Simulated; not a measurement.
# Lu2ClP, r2SCAN: a self-consistent calculation at fixed positions

Program: an electronic-structure code (development build), plane waves with its own PAW datasets. The cell is a known structure type with other elements put in, at an estimated volume, with no exact symmetry. It was generated, and needn't be a real material.

## Input

Lengths are in Å, energies in eV and positions fractional. Keys for the starting density, mixing and convergence are left out.

```yaml
crystal:
  lattice:
    - [4.04917135, 0.04949246, -0.02231665]
    - [-1.9817241, 3.60541916, 0.09220136]
    - [-2.04859796, 1.34590814, 7.19302273]
  atoms:
    - { symbol: Lu, position: [0.228676, 0.772634, 0.685712] }
    - { symbol: Lu, position: [0.771183, 0.236058, 0.307464] }
    - { symbol: Cl, position: [0.998015, 0.998608, 0.001198] }
    - { symbol: P, position: [0.504937, 0.495, 0.494989] }
kpoints:
  mp_grid: { grid: [5, 5, 3], shift: [0.0, 0.5, 0.0] }
magnetization:
  spin_polarized: false
scf:
  occupations: { method: fermi_dirac, width: 0.016 }
  lower_state_search: "off"
hamiltonian:
  pseudopotentials: { kind: paw }
  xc: r2scan
basis:
  ecutwfc: 500
```

## Result

- Free energy: -31335.8526 eV per cell, -7833.9632 eV per atom (its zero depends on the PAW datasets)
- Energy extrapolated to zero smearing: -31335.8524 eV per cell
- Valence electrons: 62
- k-points at the start of the run: 38
- Spin: not polarised

Electrons near each atom are the smooth valence density's integral over a sphere (radii in Å: Lu 1.40, Cl 1.28, P 1.39). The spheres may overlap, only waves up to 11 Å⁻¹ are summed, and the values aren't ionic charges.

| Atom | Electrons |
|---|---|
| Lu 1 | 22.81 |
| Lu 2 | 22.82 |
| Cl 3 | 6.18 |
| P 4 | 4.75 |

Long-wave Fourier components of the smooth valence density, as its integral over the cell times exp(-iG·r), in electrons:

| h k l | d, Å | Re | Im |
|---|---|---|---|
| 0 0 1 | 7.149 | -15.4 | -0.56 |
| 0 0 2 | 3.575 | -20.1 | -1.07 |
| 0 1 0 | 3.550 | 6.17 | -0.17 |
| 1 0 0 | 3.530 | 6.82 | 0.14 |
| 0 1 1 | 3.483 | -29.1 | 0.38 |
| 1 -1 -1 | 3.471 | 6.79 | 0.30 |
| 1 0 -1 | 3.377 | -29.0 | 0.68 |
| 1 -1 0 | 3.295 | -28.7 | -1.10 |
| 1 0 1 | 2.989 | 34.9 | 0.67 |
| 1 -1 -2 | 2.974 | 34.8 | -0.61 |
| 0 1 -1 | 2.943 | 34.8 | -1.39 |
| 0 1 2 | 2.833 | 21.8 | 0.13 |
| 1 0 -2 | 2.729 | 20.8 | -0.59 |
| 1 -1 1 | 2.670 | 20.4 | 0.98 |

This state isn't known to be the ground state.
